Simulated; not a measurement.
# Nd4Na4Sc4, PBE: a self-consistent calculation at fixed positions

Program: an electronic-structure code (development build), plane waves with its own PAW datasets. The cell is disordered. It was generated, and needn't be a real material.

## Input

Lengths are in Å, energies in eV and positions fractional. Keys for the starting density, mixing and convergence are left out.

```yaml
crystal:
  lattice:
    - [7.977824, -1.35568, -0.270759]
    - [1.618145, 6.58024, -2.108248]
    - [-0.20739, 0.213051, 5.591268]
  atoms:
    - { symbol: Nd, position: [0.431825, 0.595992, 0.457733] }
    - { symbol: Nd, position: [0.751089, 0.269596, 0.167815] }
    - { symbol: Nd, position: [0.11668, 0.78231, 0.187381] }
    - { symbol: Nd, position: [0.14974, 0.289758, 0.230442] }
    - { symbol: Na, position: [0.464577, 0.079506, 0.384671] }
    - { symbol: Na, position: [0.776508, 0.83451, 0.889285] }
    - { symbol: Na, position: [0.476924, 0.719101, 0.009091] }
    - { symbol: Na, position: [0.928056, 0.455813, 0.838622] }
    - { symbol: Sc, position: [0.31383, 0.996359, 0.78668] }
    - { symbol: Sc, position: [0.753449, 0.7545, 0.359519] }
    - { symbol: Sc, position: [0.276459, 0.397617, 0.78818] }
    - { symbol: Sc, position: [0.96757, 0.043229, 0.655848] }
kpoints:
  mp_grid: { grid: [3, 3, 4], shift: [0.5, 0.0, 0.5] }
magnetization:
  spin_polarized: false
scf:
  occupations: { method: fermi_dirac }
  lower_state_search: "off"
hamiltonian:
  pseudopotentials: { kind: paw }
  xc: pbe
basis:
  ecutwfc: 420
```

## Result

- Free energy: -43797.4803 eV per cell, -3649.7900 eV per atom (its zero depends on the PAW datasets)
- Energy extrapolated to zero smearing: -43796.2478 eV per cell
- Valence electrons: 136
- k-points at the start of the run: 18
- Spin: not polarised

Electrons near each atom are the smooth valence density's integral over a sphere (radii in Å: Nd 1.40, Na 1.40, Sc 1.40). The spheres may overlap, only waves up to 11 Å⁻¹ are summed, and the values aren't ionic charges.

| Atom | Electrons |
|---|---|
| Nd 1 | 11.76 |
| Nd 2 | 11.57 |
| Nd 3 | 11.67 |
| Nd 4 | 11.71 |
| Na 5 | 8.52 |
| Na 6 | 8.57 |
| Na 7 | 8.66 |
| Na 8 | 8.55 |
| Sc 9 | 9.63 |
| Sc 10 | 9.61 |
| Sc 11 | 9.66 |
| Sc 12 | 9.59 |

Long-wave Fourier components of the smooth valence density, as its integral over the cell times exp(-iG·r), in electrons:

| h k l | d, Å | Re | Im |
|---|---|---|---|
| 1 0 0 | 8.058 | 2.18 | -9.24 |
| 0 1 0 | 6.821 | 1.68 | 5.64 |
| 0 0 1 | 5.383 | 6.10 | -8.58 |
| 1 1 0 | 5.371 | -4.66 | -6.94 |
| 1 -1 0 | 5.056 | 9.87 | 12.9 |
| 0 1 -1 | 4.906 | -5.23 | -3.01 |
| 1 0 -1 | 4.599 | 3.76 | -1.05 |
| 1 1 -1 | 4.381 | -6.43 | 1.29 |
| 1 0 1 | 4.362 | 13.8 | 7.13 |
| 2 0 0 | 4.029 | -6.95 | 14.6 |
| 1 -1 1 | 4.022 | -15.7 | 9.03 |
| 0 1 1 | 3.767 | -3.38 | 4.90 |
| 2 1 0 | 3.566 | -1.34 | 5.00 |
| 1 -1 -1 | 3.421 | -6.36 | -6.67 |

This state isn't known to be the ground state.
